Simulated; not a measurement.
# Lu2Cl2O4H4, a composed functional: a self-consistent calculation at fixed positions

Program: an electronic-structure code (development build), plane waves with its own PAW datasets. The cell is strained, with displaced atoms. It was generated, and needn't be a real material.

## Input

Lengths are in Å, energies in eV and positions fractional. Keys for the starting density, mixing and convergence are left out.

```yaml
crystal:
  lattice:
    - [6.103864, -0.084938, 0.167081]
    - [-0.048256, 3.475362, -0.04901]
    - [-1.493479, -0.065149, 6.422247]
  atoms:
    - { symbol: Lu, position: [0.284378, 0.25517, 0.112005] }
    - { symbol: Lu, position: [0.719444, 0.749569, 0.892769] }
    - { symbol: Cl, position: [0.229006, 0.75762, 0.420569] }
    - { symbol: Cl, position: [0.768516, 0.248073, 0.578843] }
    - { symbol: O, position: [0.102256, 0.750942, 0.902978] }
    - { symbol: O, position: [0.89692, 0.251496, 0.092503] }
    - { symbol: H, position: [0.132093, 0.736802, 0.767315] }
    - { symbol: H, position: [0.869686, 0.257622, 0.22908] }
    - { symbol: O, position: [0.543414, 0.756727, 0.161289] }
    - { symbol: O, position: [0.460322, 0.242996, 0.836727] }
    - { symbol: H, position: [0.649474, 0.747797, 0.299077] }
    - { symbol: H, position: [0.357472, 0.243331, 0.699992] }
kpoints:
  mp_grid: { grid: [3, 5, 3], shift: [0.0, 0.0, 0.5] }
magnetization:
  spin_polarized: false
scf:
  occupations: { method: fermi_dirac, width: 0.1117 }
hamiltonian:
  pseudopotentials: { kind: paw }
  xc: { exchange: { pbe: 0.65, slater: 0.35 }, correlation: lyp }
basis:
  ecutwfc: 420
```

## Result

- Free energy: -33662.4282 eV per cell, -2805.2024 eV per atom (its zero depends on the PAW datasets)
- Energy extrapolated to zero smearing: -33662.4282 eV per cell
- Valence electrons: 92
- k-points at the start of the run: 23
- Spin: not polarised

Electrons near each atom are the smooth valence density's integral over a sphere (radii in Å: Lu 1.40, Cl 1.28, O 0.95, H 0.66). The spheres may overlap, only waves up to 11 Å⁻¹ are summed, and the values aren't ionic charges.

| Atom | Electrons |
|---|---|
| Lu 1 | 22.92 |
| Lu 2 | 22.96 |
| Cl 3 | 6.25 |
| Cl 4 | 6.25 |
| O 5 | 5.90 |
| O 6 | 5.91 |
| H 7 | 1.10 |
| H 8 | 1.10 |
| O 9 | 5.87 |
| O 10 | 5.88 |
| H 11 | 0.94 |
| H 12 | 0.98 |

Long-wave Fourier components of the smooth valence density, as its integral over the cell times exp(-iG·r), in electrons:

| h k l | d, Å | Re | Im |
|---|---|---|---|
| 0 0 1 | 6.459 | 39.1 | -0.35 |
| 1 0 0 | 5.981 | -9.22 | 0.29 |
| 1 0 -1 | 4.905 | 17.5 | 0.22 |
| 1 0 1 | 4.006 | -26.7 | 0.94 |
| 0 1 0 | 3.473 | -0.04 | 0.00 |
| 0 0 2 | 3.229 | 8.50 | -0.16 |
| 1 0 -2 | 3.114 | 26.1 | 0.59 |
| 0 1 -1 | 3.094 | 15.5 | -0.01 |
| 1 -1 0 | 3.047 | 23.4 | -0.19 |
| 0 1 1 | 3.026 | -16.4 | 0.65 |
| 2 0 0 | 2.990 | -28.2 | 0.49 |
| 1 1 0 | 2.962 | -23.7 | 0.83 |
| 2 0 -1 | 2.948 | -21.0 | 0.15 |
| 1 -1 -1 | 2.844 | 19.3 | 0.87 |

This state isn't known to be the ground state.
